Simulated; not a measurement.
# Ag2Te4Ga2, PBE: a self-consistent calculation at fixed positions

Program: an electronic-structure code (development build), plane waves with its own PAW datasets. The cell matches entry 1509354 of the Crystallography Open Database, at 0.992 times its volume per atom.

## Input

Lengths are in Å, energies in eV and positions fractional. Keys for the starting density, mixing and convergence are left out.

```yaml
crystal:
  lattice:
    - [0.0, 6.271956, 0.0]
    - [6.271956, 0.0, 0.0]
    - [3.135978, 3.135978, -5.954767]
  atoms:
    - { symbol: Ag, position: [0.0, 0.0, 0.0] }
    - { symbol: Ag, position: [0.75, 0.25, 0.5] }
    - { symbol: Te, position: [0.375, 0.385, 0.75] }
    - { symbol: Te, position: [0.615, 0.125, 0.25] }
    - { symbol: Te, position: [0.875, 0.865, 0.75] }
    - { symbol: Te, position: [0.135, 0.625, 0.25] }
    - { symbol: Ga, position: [0.5, 0.5, 0.0] }
    - { symbol: Ga, position: [0.25, 0.75, 0.5] }
kpoints:
  mp_grid: { grid: [3, 3, 3], shift: [0.0, 0.0, 0.5] }
magnetization:
  spin_polarized: false
scf:
  occupations: { method: fermi_dirac }
  lower_state_search: "off"
hamiltonian:
  pseudopotentials: { kind: paw }
  xc: pbe
basis:
  ecutwfc: 420
```

## Result

- Free energy: -50669.0460 eV per cell, -6333.6307 eV per atom (its zero depends on the PAW datasets)
- Energy extrapolated to zero smearing: -50669.0457 eV per cell
- Valence electrons: 128
- k-points at the start of the run: 6
- Spin: not polarised

Electrons near each atom are the smooth valence density's integral over a sphere (radii in Å: Ag 1.40, Te 1.40, Ga 1.40). The spheres may overlap, only waves up to 11 Å⁻¹ are summed, and the values aren't ionic charges.

| Atom | Electrons |
|---|---|
| Ag 1 | 18.18 |
| Ag 2 | 18.18 |
| Te 3 | 14.21 |
| Te 4 | 14.21 |
| Te 5 | 14.21 |
| Te 6 | 14.21 |
| Ga 7 | 12.05 |
| Ga 8 | 12.05 |

Long-wave Fourier components of the smooth valence density, as its integral over the cell times exp(-iG·r), in electrons:

| h k l | d, Å | Re | Im |
|---|---|---|---|
| 0 1 0 | 5.549 | 4.12 | -4.12 |
| 0 1 1 | 5.549 | 4.12 | 4.12 |
| 1 0 0 | 5.549 | 4.12 | 4.12 |
| 1 0 1 | 5.549 | 4.12 | -4.12 |
| 1 1 0 | 3.557 | 47.8 | 42.8 |
| 1 1 2 | 3.557 | 47.8 | -42.8 |
| 1 -1 1 | 3.557 | 47.8 | 42.8 |
| 1 -1 -1 | 3.557 | 47.8 | -42.8 |
| 0 1 2 | 3.354 | 5.01 | -5.01 |
| 0 1 -1 | 3.354 | 5.01 | 5.01 |
| 1 0 2 | 3.354 | 5.01 | 5.01 |
| 1 0 -1 | 3.354 | 5.01 | -5.01 |
| 0 2 1 | 3.136 | 5.71 | 0.00 |
| 2 0 1 | 3.136 | 5.71 | 0.00 |

This state isn't known to be the ground state.
